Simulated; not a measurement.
# Ag2Ca6C2, LDA: a self-consistent calculation at fixed positions

Program: an electronic-structure code (development build), plane waves with its own PAW datasets. The cell is a crystal's, with a point defect. It was generated, and needn't be a real material.

## Input

Lengths are in Å, energies in eV and positions fractional. Keys for the starting density, mixing and convergence are left out.

```yaml
crystal:
  lattice:
    - [4.550844, -0.115287, -4.640771]
    - [-0.028992, 4.481471, 0.086295]
    - [4.645738, 0.057303, 4.735665]
  atoms:
    - { symbol: Ag, position: [0.001484, 0.507928, 0.503666] }
    - { symbol: Ca, position: [0.497926, 0.489895, 0.997321] }
    - { symbol: Ca, position: [0.252307, 0.00086, 0.236345] }
    - { symbol: Ca, position: [0.759015, 0.003759, 0.734418] }
    - { symbol: Ca, position: [0.002153, 0.513183, 0.002078] }
    - { symbol: Ca, position: [0.510216, 0.501616, 0.499319] }
    - { symbol: Ag, position: [0.248408, 0.98755, 0.754555] }
    - { symbol: Ca, position: [0.756163, 0.020715, 0.242049] }
    - { symbol: C, position: [0.998909, 0.007067, 0.001642] }
    - { symbol: C, position: [0.503395, 0.988433, 0.493559] }
kpoints:
  mp_grid: { grid: [3, 4, 3], shift: [0.0, 0.5, 0.5] }
magnetization:
  spin_polarized: false
scf:
  occupations: { method: fermi_dirac }
hamiltonian:
  pseudopotentials: { kind: paw }
  xc: lda
basis:
  ecutwfc: 420
```

## Result

- Free energy: -26033.6626 eV per cell, -2603.3663 eV per atom (its zero depends on the PAW datasets)
- Energy extrapolated to zero smearing: -26033.5260 eV per cell
- Valence electrons: 106
- k-points at the start of the run: 18
- Spin: not polarised

Electrons near each atom are the smooth valence density's integral over a sphere (radii in Å: Ag 1.40, Ca 1.40, C 1.06). The spheres may overlap, only waves up to 11 Å⁻¹ are summed, and the values aren't ionic charges.

| Atom | Electrons |
|---|---|
| Ag 1 | 18.05 |
| Ca 2 | 8.61 |
| Ca 3 | 8.84 |
| Ca 4 | 8.81 |
| Ca 5 | 8.90 |
| Ca 6 | 8.88 |
| Ag 7 | 18.10 |
| Ca 8 | 8.83 |
| C 9 | 3.74 |
| C 10 | 3.69 |

Long-wave Fourier components of the smooth valence density, as its integral over the cell times exp(-iG·r), in electrons:

| h k l | d, Å | Re | Im |
|---|---|---|---|
| 0 0 1 | 6.632 | -8.00 | 8.89 |
| 1 0 0 | 6.495 | 9.71 | -8.43 |
| 1 0 -1 | 4.685 | -9.74 | -2.73 |
| 1 0 1 | 4.597 | 6.95 | -1.36 |
| 0 1 0 | 4.479 | 6.79 | 1.15 |
| 1 -1 0 | 3.750 | -9.39 | -9.06 |
| 0 1 1 | 3.742 | 6.80 | 6.28 |
| 0 1 -1 | 3.683 | 10.5 | -8.25 |
| 1 1 0 | 3.627 | -5.11 | -6.53 |
| 0 0 2 | 3.316 | 5.77 | -2.36 |
| 1 -1 -1 | 3.300 | 5.37 | -0.96 |
| 2 0 0 | 3.248 | 5.45 | 0.03 |
| 1 -1 1 | 3.230 | 19.8 | -1.34 |
| 1 1 1 | 3.187 | 19.6 | 0.22 |

This state isn't known to be the ground state.
